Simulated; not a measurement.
# Sc2P2Se2, r2SCAN: a self-consistent calculation at fixed positions

Program: an electronic-structure code (development build), plane waves with its own PAW datasets. The cell is a known structure type with other elements put in, at an estimated volume. It was generated, and needn't be a real material.

## Input

Lengths are in Å, energies in eV and positions fractional. Keys for the starting density, mixing and convergence are left out.

```yaml
crystal:
  lattice:
    - [0.0, 0.0, 4.936579]
    - [3.591949, 0.0, 0.0]
    - [1.795975, 6.205985, -2.46829]
  atoms:
    - { symbol: Sc, position: [0.6232, 0.8768, 0.2464] }
    - { symbol: Sc, position: [0.3768, 0.1232, 0.7536] }
    - { symbol: P, position: [0.235, 0.5, 0.0] }
    - { symbol: P, position: [0.765, 0.5, 0.0] }
    - { symbol: Se, position: [0.212, 0.788, 0.424] }
    - { symbol: Se, position: [0.788, 0.212, 0.576] }
kpoints:
  mp_grid: { grid: [4, 5, 3], shift: [0.0, 0.0, 0.0] }
magnetization:
  spin_polarized: false
scf:
  occupations: { method: fermi_dirac }
  lower_state_search: "off"
hamiltonian:
  pseudopotentials: { kind: paw }
  xc: r2scan
basis:
  ecutwfc: 500
```

## Result

- Free energy: -16762.0496 eV per cell, -2793.6749 eV per atom (its zero depends on the PAW datasets)
- Energy extrapolated to zero smearing: -16761.9823 eV per cell
- Valence electrons: 64
- k-points at the start of the run: 31
- Spin: not polarised

Electrons near each atom are the smooth valence density's integral over a sphere (radii in Å: Sc 1.40, P 1.39, Se 1.40). The spheres may overlap, only waves up to 11 Å⁻¹ are summed, and the values aren't ionic charges.

| Atom | Electrons |
|---|---|
| Sc 1 | 9.70 |
| Sc 2 | 9.70 |
| P 3 | 4.58 |
| P 4 | 4.58 |
| Se 5 | 15.14 |
| Se 6 | 15.14 |

Long-wave Fourier components of the smooth valence density, as its integral over the cell times exp(-iG·r), in electrons:

| h k l | d, Å | Re | Im |
|---|---|---|---|
| 0 0 1 | 6.206 | -17.4 | 0.00 |
| 1 0 -1 | 4.587 | -5.02 | 0.00 |
| 1 0 0 | 4.587 | -5.01 | 0.00 |
| 0 1 0 | 3.450 | 11.1 | 0.00 |
| 0 1 1 | 3.450 | 11.1 | 0.00 |
| 1 0 -2 | 3.171 | -5.53 | 0.00 |
| 1 0 1 | 3.171 | -5.52 | 0.00 |
| 0 0 2 | 3.103 | 3.65 | 0.00 |
| 1 1 0 | 2.905 | 8.90 | 0.00 |
| 1 -1 -1 | 2.905 | 8.90 | 0.00 |
| 0 1 2 | 2.712 | -23.9 | 0.00 |
| 0 1 -1 | 2.712 | -23.9 | 0.00 |
| 1 1 1 | 2.631 | -18.1 | 0.00 |
| 1 1 -1 | 2.631 | -18.1 | 0.00 |

This state isn't known to be the ground state.
